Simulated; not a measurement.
# Zn4P6Be4Ni2, r2SCAN: a self-consistent calculation at fixed positions

Program: an electronic-structure code (development build), plane waves with its own PAW datasets. The cell is a known structure type with other elements put in, at an estimated volume. It was generated, and needn't be a real material.

## Input

Lengths are in Å, energies in eV and positions fractional. Keys for the starting density, mixing and convergence are left out.

```yaml
crystal:
  lattice:
    - [1.841779, 3.190055, 0.0]
    - [-1.841779, 3.190055, 0.0]
    - [0.0, 0.0, 19.533417]
  atoms:
    - { symbol: Zn, position: [0.3333, 0.3334, 0.5421] }
    - { symbol: Zn, position: [0.6666, 0.6667, 0.0421] }
    - { symbol: Zn, position: [0.3333, 0.3334, 0.9579] }
    - { symbol: Zn, position: [0.6667, 0.6667, 0.4579] }
    - { symbol: P, position: [0.3333, 0.3334, 0.75] }
    - { symbol: P, position: [0.6666, 0.6667, 0.25] }
    - { symbol: Be, position: [0.0, 0.0, 0.6582] }
    - { symbol: Be, position: [0.0, 0.0, 0.1582] }
    - { symbol: Be, position: [0.0, 0.0, 0.8418] }
    - { symbol: Be, position: [0.0, 0.0, 0.3418] }
    - { symbol: P, position: [0.3333, 0.3334, 0.076] }
    - { symbol: P, position: [0.6666, 0.6667, 0.576] }
    - { symbol: P, position: [0.3333, 0.3334, 0.424] }
    - { symbol: P, position: [0.6667, 0.6667, 0.924] }
    - { symbol: Ni, position: [0.3333, 0.3334, 0.25] }
    - { symbol: Ni, position: [0.6666, 0.6667, 0.75] }
kpoints:
  mp_grid: { grid: [6, 6, 1], shift: [0.0, 0.0, 0.0] }
magnetization:
  spin_polarized: false
scf:
  occupations: { method: gaussian, width: 0.1404 }
  lower_state_search: "off"
hamiltonian:
  pseudopotentials: { kind: paw }
  xc: r2scan
basis:
  ecutwfc: 500
```

## Result

- Free energy: -29917.8669 eV per cell, -1869.8667 eV per atom (its zero depends on the PAW datasets)
- Energy extrapolated to zero smearing: -29917.8571 eV per cell
- Valence electrons: 122
- k-points at the start of the run: 20
- Spin: not polarised

Electrons near each atom are the smooth valence density's integral over a sphere (radii in Å: Zn 1.40, P 1.39, Be 1.31, Ni 1.38). The spheres may overlap, only waves up to 11 Å⁻¹ are summed, and the values aren't ionic charges.

| Atom | Electrons |
|---|---|
| Zn 1 | 12.02 |
| Zn 2 | 12.02 |
| Zn 3 | 12.02 |
| Zn 4 | 12.02 |
| P 5 | 5.08 |
| P 6 | 5.08 |
| Be 7 | 1.23 |
| Be 8 | 1.23 |
| Be 9 | 1.23 |
| Be 10 | 1.23 |
| P 11 | 5.02 |
| P 12 | 5.02 |
| P 13 | 5.02 |
| P 14 | 5.02 |
| Ni 15 | 18.20 |
| Ni 16 | 18.20 |

Long-wave Fourier components of the smooth valence density, as its integral over the cell times exp(-iG·r), in electrons:

| h k l | d, Å | Re | Im |
|---|---|---|---|
| 0 0 2 | 9.767 | 3.36 | 0.00 |
| 0 0 4 | 4.883 | 51.5 | 0.00 |
| 0 0 6 | 3.256 | -39.3 | 0.00 |
| 1 1 0 | 3.190 | -35.8 | 0.00 |
| 0 1 0 | 3.190 | -35.8 | 0.01 |
| 1 0 0 | 3.190 | -35.8 | -0.01 |
| 1 1 1 | 3.148 | 16.2 | 0.00 |
| 1 1 -1 | 3.148 | -16.2 | 0.00 |
| 0 1 1 | 3.148 | -16.2 | 0.01 |
| 0 1 -1 | 3.148 | 16.2 | -0.01 |
| 1 0 1 | 3.148 | -16.2 | -0.01 |
| 1 0 -1 | 3.148 | 16.2 | 0.00 |
| 1 1 2 | 3.032 | -2.00 | 0.00 |
| 1 1 -2 | 3.032 | -2.00 | 0.01 |

This state isn't known to be the ground state.
